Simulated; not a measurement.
# C2K2Pd, PBE: a self-consistent calculation at fixed positions

Program: an electronic-structure code (development build), plane waves with its own PAW datasets. The cell is a known structure type with other elements put in, at an estimated volume. It was generated, and needn't be a real material.

## Input

Lengths are in Å, energies in eV and positions fractional. Keys for the starting density, mixing and convergence are left out.

```yaml
crystal:
  lattice:
    - [2.596167, 4.496692, 0.0]
    - [-2.596167, 4.496692, 0.0]
    - [0.0, 0.0, 5.125177]
  atoms:
    - { symbol: C, position: [0.0, 0.0, 0.3809] }
    - { symbol: C, position: [0.0, 0.0, 0.6191] }
    - { symbol: K, position: [0.3333, 0.3334, 0.2775] }
    - { symbol: K, position: [0.6667, 0.6666, 0.7225] }
    - { symbol: Pd, position: [0.0, 0.0, 0.0] }
kpoints:
  mp_grid: { grid: [4, 4, 4], shift: [0.0, 0.0, 0.0] }
magnetization:
  spin_polarized: false
scf:
  occupations: { method: gaussian, width: 0.0311 }
  lower_state_search: "off"
hamiltonian:
  pseudopotentials: { kind: paw }
  xc: pbe
basis:
  ecutwfc: 420
```

## Result

- Free energy: -10550.1568 eV per cell, -2110.0314 eV per atom (its zero depends on the PAW datasets)
- Energy extrapolated to zero smearing: -10550.1568 eV per cell
- Valence electrons: 44
- k-points at the start of the run: 24
- Spin: not polarised

Electrons near each atom are the smooth valence density's integral over a sphere (radii in Å: C 1.06, K 1.40, Pd 1.40). The spheres may overlap, only waves up to 11 Å⁻¹ are summed, and the values aren't ionic charges.

| Atom | Electrons |
|---|---|
| C 1 | 4.43 |
| C 2 | 4.43 |
| K 3 | 7.85 |
| K 4 | 7.85 |
| Pd 5 | 17.68 |

Long-wave Fourier components of the smooth valence density, as its integral over the cell times exp(-iG·r), in electrons:

| h k l | d, Å | Re | Im |
|---|---|---|---|
| 0 0 1 | 5.125 | 8.07 | 0.00 |
| 0 1 0 | 4.497 | 14.6 | 0.00 |
| 1 1 0 | 4.497 | 14.6 | 0.00 |
| 1 0 0 | 4.497 | 14.6 | 0.00 |
| 0 1 1 | 3.380 | 0.22 | 0.00 |
| 0 1 -1 | 3.380 | 19.3 | 0.00 |
| 1 1 1 | 3.380 | 19.3 | 0.00 |
| 1 1 -1 | 3.380 | 0.22 | 0.00 |
| 1 0 1 | 3.380 | 0.22 | 0.00 |
| 1 0 -1 | 3.380 | 19.3 | 0.00 |
| 1 2 0 | 2.596 | 22.7 | 0.00 |
| 1 -1 0 | 2.596 | 22.7 | 0.00 |
| 2 1 0 | 2.596 | 22.7 | 0.00 |
| 0 0 2 | 2.563 | 2.36 | 0.00 |

This state isn't known to be the ground state.
